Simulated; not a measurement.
# Al2HgSe4, a composed functional: a self-consistent calculation at fixed positions

Program: an electronic-structure code (development build), plane waves with its own PAW datasets. The cell is disordered. It was generated, and needn't be a real material.

## Input

Lengths are in Å, energies in eV and positions fractional. Keys for the starting density, mixing and convergence are left out.

```yaml
crystal:
  lattice:
    - [6.003198, 1.399932, 0.529547]
    - [-0.267211, 6.242426, -0.159612]
    - [1.539021, 1.407019, 5.330599]
  atoms:
    - { symbol: Al, position: [0.018281, 0.525622, 0.419061] }
    - { symbol: Hg, position: [0.643257, 0.22066, 0.769759] }
    - { symbol: Se, position: [0.516553, 0.617026, 0.077972] }
    - { symbol: Se, position: [0.279166, 0.666814, 0.70011] }
    - { symbol: Se, position: [0.775548, 0.910917, 0.201998] }
    - { symbol: Se, position: [0.127204, 0.207068, 0.840456] }
    - { symbol: Al, position: [0.260558, 0.072494, 0.312553] }
kpoints:
  mp_grid: { grid: [3, 3, 4], shift: [0.0, 0.5, 0.5] }
magnetization:
  spin_polarized: false
scf:
  occupations: { method: gaussian, width: 0.0937 }
  lower_state_search: "off"
hamiltonian:
  pseudopotentials: { kind: paw }
  xc: { exchange: { rpw86: 0.13, rpbe: 0.87 }, correlation: lyp }
basis:
  ecutwfc: 420
```

## Result

- Free energy: -36819.1539 eV per cell, -5259.8791 eV per atom (its zero depends on the PAW datasets)
- Energy extrapolated to zero smearing: -36819.1409 eV per cell
- Valence electrons: 90
- k-points at the start of the run: 18
- Spin: not polarised

Electrons near each atom are the smooth valence density's integral over a sphere (radii in Å: Al 1.40, Hg 1.40, Se 1.40). The spheres may overlap, only waves up to 11 Å⁻¹ are summed, and the values aren't ionic charges.

| Atom | Electrons |
|---|---|
| Al 1 | 1.60 |
| Hg 2 | 18.48 |
| Se 3 | 14.69 |
| Se 4 | 14.69 |
| Se 5 | 14.71 |
| Se 6 | 14.73 |
| Al 7 | 1.60 |

Long-wave Fourier components of the smooth valence density, as its integral over the cell times exp(-iG·r), in electrons:

| h k l | d, Å | Re | Im |
|---|---|---|---|
| 0 1 0 | 6.073 | 1.21 | -1.96 |
| 1 0 0 | 5.646 | -13.6 | 2.96 |
| 0 0 1 | 5.194 | 19.6 | 19.5 |
| 1 0 1 | 4.820 | 12.2 | 5.55 |
| 1 1 0 | 4.383 | 17.9 | 6.52 |
| 1 1 1 | 4.302 | 1.07 | 7.35 |
| 0 1 1 | 4.284 | 24.9 | -9.03 |
| 1 -1 0 | 3.925 | 5.95 | 23.0 |
| 0 1 -1 | 3.679 | -24.1 | 4.14 |
| 1 -1 1 | 3.404 | 23.4 | -14.9 |
| 1 0 -1 | 3.264 | -23.9 | 5.17 |
| 0 2 0 | 3.037 | -20.2 | -21.0 |
| 2 0 1 | 2.991 | 28.4 | -17.0 |
| 2 1 1 | 2.932 | -2.26 | 2.77 |

This state isn't known to be the ground state.
